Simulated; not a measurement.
# SbO2, r2SCAN: a self-consistent calculation at fixed positions

Program: an electronic-structure code (development build), plane waves with its own PAW datasets. The system is an isolated atom, molecule or cluster in a periodic box.

## Input

Lengths are in Å, energies in eV and positions fractional. Keys for the starting density, mixing and convergence are left out.

```yaml
crystal:
  lattice:
    - [14.054642, 0.0, 0.0]
    - [0.0, 11.910091, 0.0]
    - [0.0, 0.0, 12.64988]
  atoms:
    - { symbol: Sb, position: [0.521496357, 0.532847413, 0.439832618] }
    - { symbol: O, position: [0.604128692, 0.467152587, 0.560167382] }
    - { symbol: O, position: [0.395871308, 0.482405557, 0.515952497] }
kpoints:
  mp_grid: { grid: [1, 1, 1], shift: [0.0, 0.0, 0.0] }
magnetization:
  spin_polarized: true
scf:
  occupations: { method: gaussian, width: 0.0542 }
hamiltonian:
  pseudopotentials: { kind: paw }
  xc: r2scan
basis:
  ecutwfc: 500
```

## Result

- Free energy: -7629.6244 eV per cell, -2543.2081 eV per atom (its zero depends on the PAW datasets)
- Energy extrapolated to zero smearing: -7629.6244 eV per cell
- Valence electrons: 27
- k-points at the start of the run: 1
- Spin: collinear
- Total spin moment of the cell: about 1.0 μB

Electrons near each atom are the smooth valence density's integral over a sphere (radii in Å: Sb 1.40, O 0.95). The spheres may overlap, only waves up to 11 Å⁻¹ are summed, and the values aren't ionic charges. The spin moments are the program's own, from other spheres that don't overlap.

| Atom | Electrons | Spin moment, μB |
|---|---|---|
| Sb 1 | 12.91 | -0.04 |
| O 2 | 5.38 | 0.39 |
| O 3 | 5.33 | 0.73 |

Long-wave Fourier components of the smooth valence density, as its integral over the cell times exp(-iG·r), in electrons:

| h k l | d, Å | Re | Im |
|---|---|---|---|
| 1 0 0 | 14.055 | -23.7 | 1.94 |
| 0 0 1 | 12.650 | -24.8 | -2.16 |
| 0 1 0 | 11.910 | -25.7 | 0.86 |
| 1 0 1 | 9.402 | 21.3 | 1.14 |
| 1 0 -1 | 9.402 | 22.0 | -4.14 |
| 1 1 0 | 9.086 | 22.5 | -2.98 |
| 1 -1 0 | 9.086 | 22.5 | -0.58 |
| 0 1 1 | 8.671 | 25.2 | 1.30 |
| 0 1 -1 | 8.671 | 22.0 | -2.70 |
| 1 1 1 | 7.380 | -21.7 | 0.29 |
| 1 1 -1 | 7.380 | -19.5 | 4.47 |
| 1 -1 1 | 7.380 | -18.9 | -2.49 |
| 1 -1 -1 | 7.380 | -22.4 | 3.18 |
| 2 0 0 | 7.027 | 15.4 | -3.52 |

This state isn't known to be the ground state.
